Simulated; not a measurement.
# Si2Ca6B, PBE: a self-consistent calculation at fixed positions

Program: an electronic-structure code (development build), plane waves with its own PAW datasets. The cell is a known structure type with other elements put in, then strained and with its atoms displaced. It was generated, and needn't be a real material.

## Input

Lengths are in Å, energies in eV and positions fractional. Keys for the starting density, mixing and convergence are left out.

```yaml
crystal:
  lattice:
    - [3.962173, 6.853383, 0.007703]
    - [-3.962592, 6.853624, 0.002203]
    - [0.002699, 0.002807, 3.89106]
  atoms:
    - { symbol: Si, position: [0.339616, 0.341466, 0.513896] }
    - { symbol: Si, position: [0.67656, 0.660879, 0.471641] }
    - { symbol: Ca, position: [0.603333, 0.397478, 0.973109] }
    - { symbol: Ca, position: [0.381699, 0.000648, 0.978657] }
    - { symbol: Ca, position: [0.01462, 0.602384, 0.97476] }
    - { symbol: Ca, position: [0.239697, 0.767724, 0.472123] }
    - { symbol: Ca, position: [0.744403, 0.002385, 0.505554] }
    - { symbol: Ca, position: [0.985636, 0.252522, 0.484655] }
    - { symbol: B, position: [0.986485, 0.010189, 0.029886] }
kpoints:
  mp_grid: { grid: [3, 3, 5], shift: [0.5, 0.5, 0.0] }
magnetization:
  spin_polarized: false
scf:
  occupations: { method: fermi_dirac }
  lower_state_search: "off"
hamiltonian:
  pseudopotentials: { kind: paw }
  xc: pbe
basis:
  ecutwfc: 420
```

## Result

- Free energy: -12329.3172 eV per cell, -1369.9241 eV per atom (its zero depends on the PAW datasets)
- Energy extrapolated to zero smearing: -12329.2817 eV per cell
- Valence electrons: 71
- k-points at the start of the run: 23
- Spin: not polarised

Electrons near each atom are the smooth valence density's integral over a sphere (radii in Å: Si 1.40, Ca 1.40, B 1.15). The spheres may overlap, only waves up to 11 Å⁻¹ are summed, and the values aren't ionic charges.

| Atom | Electrons |
|---|---|
| Si 1 | 3.20 |
| Si 2 | 3.18 |
| Ca 3 | 8.52 |
| Ca 4 | 8.48 |
| Ca 5 | 8.50 |
| Ca 6 | 8.59 |
| Ca 7 | 8.58 |
| Ca 8 | 8.60 |
| B 9 | 2.46 |

Long-wave Fourier components of the smooth valence density, as its integral over the cell times exp(-iG·r), in electrons:

| h k l | d, Å | Re | Im |
|---|---|---|---|
| 0 1 0 | 6.861 | 3.50 | -0.38 |
| 1 0 0 | 6.861 | 3.77 | -0.21 |
| 1 1 0 | 6.854 | 4.64 | -0.20 |
| 1 -1 0 | 3.962 | -10.4 | -2.29 |
| 1 2 0 | 3.958 | -8.70 | -2.60 |
| 2 1 0 | 3.958 | -8.70 | 1.83 |
| 0 0 1 | 3.891 | -2.21 | 0.91 |
| 0 2 0 | 3.430 | 4.13 | 1.13 |
| 2 0 0 | 3.430 | 2.23 | -0.60 |
| 2 2 0 | 3.427 | 1.31 | -1.54 |
| 1 0 1 | 3.387 | -7.10 | -3.03 |
| 1 1 1 | 3.386 | -7.45 | -1.57 |
| 0 1 -1 | 3.385 | -7.83 | 1.04 |
| 0 1 1 | 3.384 | -6.11 | -0.91 |

This state isn't known to be the ground state.
